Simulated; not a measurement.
# Fe3As3Mn3, r2SCAN: a self-consistent calculation at fixed positions

Program: an electronic-structure code (development build), plane waves with its own PAW datasets. The cell matches entry 1526829 of the Crystallography Open Database, at 0.979 times its volume per atom.

## Input

Lengths are in Å, energies in eV and positions fractional. Keys for the starting density, mixing and convergence are left out.

```yaml
crystal:
  lattice:
    - [6.218525, 0.0, 0.0]
    - [-3.109263, 5.385404, 0.0]
    - [0.0, 0.0, 3.518833]
  atoms:
    - { symbol: Fe, position: [0.2557, 0.0, 0.0] }
    - { symbol: Fe, position: [0.7443, 0.7443, 0.0] }
    - { symbol: Fe, position: [0.0, 0.2557, 0.0] }
    - { symbol: As, position: [0.3333, 0.6667, 0.0] }
    - { symbol: As, position: [0.6667, 0.3333, 0.0] }
    - { symbol: As, position: [0.0, 0.0, 0.5] }
    - { symbol: Mn, position: [0.59, 0.0, 0.5] }
    - { symbol: Mn, position: [0.41, 0.41, 0.5] }
    - { symbol: Mn, position: [0.0, 0.59, 0.5] }
kpoints:
  mp_grid: { grid: [4, 4, 5], shift: [0.0, 0.0, 0.0] }
magnetization:
  spin_polarized: false
scf:
  occupations: { method: fermi_dirac }
  lower_state_search: "off"
hamiltonian:
  pseudopotentials: { kind: paw }
  xc: r2scan
basis:
  ecutwfc: 500
```

## Result

- Free energy: -39759.1067 eV per cell, -4417.6785 eV per atom (its zero depends on the PAW datasets)
- Energy extrapolated to zero smearing: -39758.8584 eV per cell
- Valence electrons: 138
- k-points at the start of the run: 21
- Spin: not polarised

Electrons near each atom are the smooth valence density's integral over a sphere (radii in Å: Fe 1.40, As 1.40, Mn 1.40). The spheres may overlap, only waves up to 11 Å⁻¹ are summed, and the values aren't ionic charges.

| Atom | Electrons |
|---|---|
| Fe 1 | 16.11 |
| Fe 2 | 16.11 |
| Fe 3 | 16.11 |
| As 4 | 14.60 |
| As 5 | 14.60 |
| As 6 | 14.76 |
| Mn 7 | 14.54 |
| Mn 8 | 14.54 |
| Mn 9 | 14.54 |

Long-wave Fourier components of the smooth valence density, as the integral over the cell of the density times exp(-iG·r), in electrons:

| h k l | d, Å | Re | Im |
|---|---|---|---|
| 0 1 0 | 5.385 | 4.18 | 0.00 |
| 1 0 0 | 5.385 | 4.18 | 0.00 |
| 1 -1 0 | 5.385 | 4.16 | 0.00 |
| 0 0 1 | 3.519 | 14.3 | 0.00 |
| 1 1 0 | 3.109 | 4.75 | -3.25 |
| 1 -2 0 | 3.109 | 4.75 | -3.25 |
| 2 -1 0 | 3.109 | 4.75 | 3.25 |
| 0 1 1 | 2.946 | -2.26 | 0.00 |
| 0 1 -1 | 2.946 | -2.26 | 0.00 |
| 1 0 1 | 2.946 | -2.26 | 0.00 |
| 1 0 -1 | 2.946 | -2.26 | 0.00 |
| 1 -1 1 | 2.946 | -2.27 | 0.00 |
| 1 -1 -1 | 2.946 | -2.27 | 0.00 |
| 0 2 0 | 2.693 | 7.21 | 0.00 |

This state isn't known to be the ground state. Spin polarisation was switched off, and a magnetic state may lie much lower.
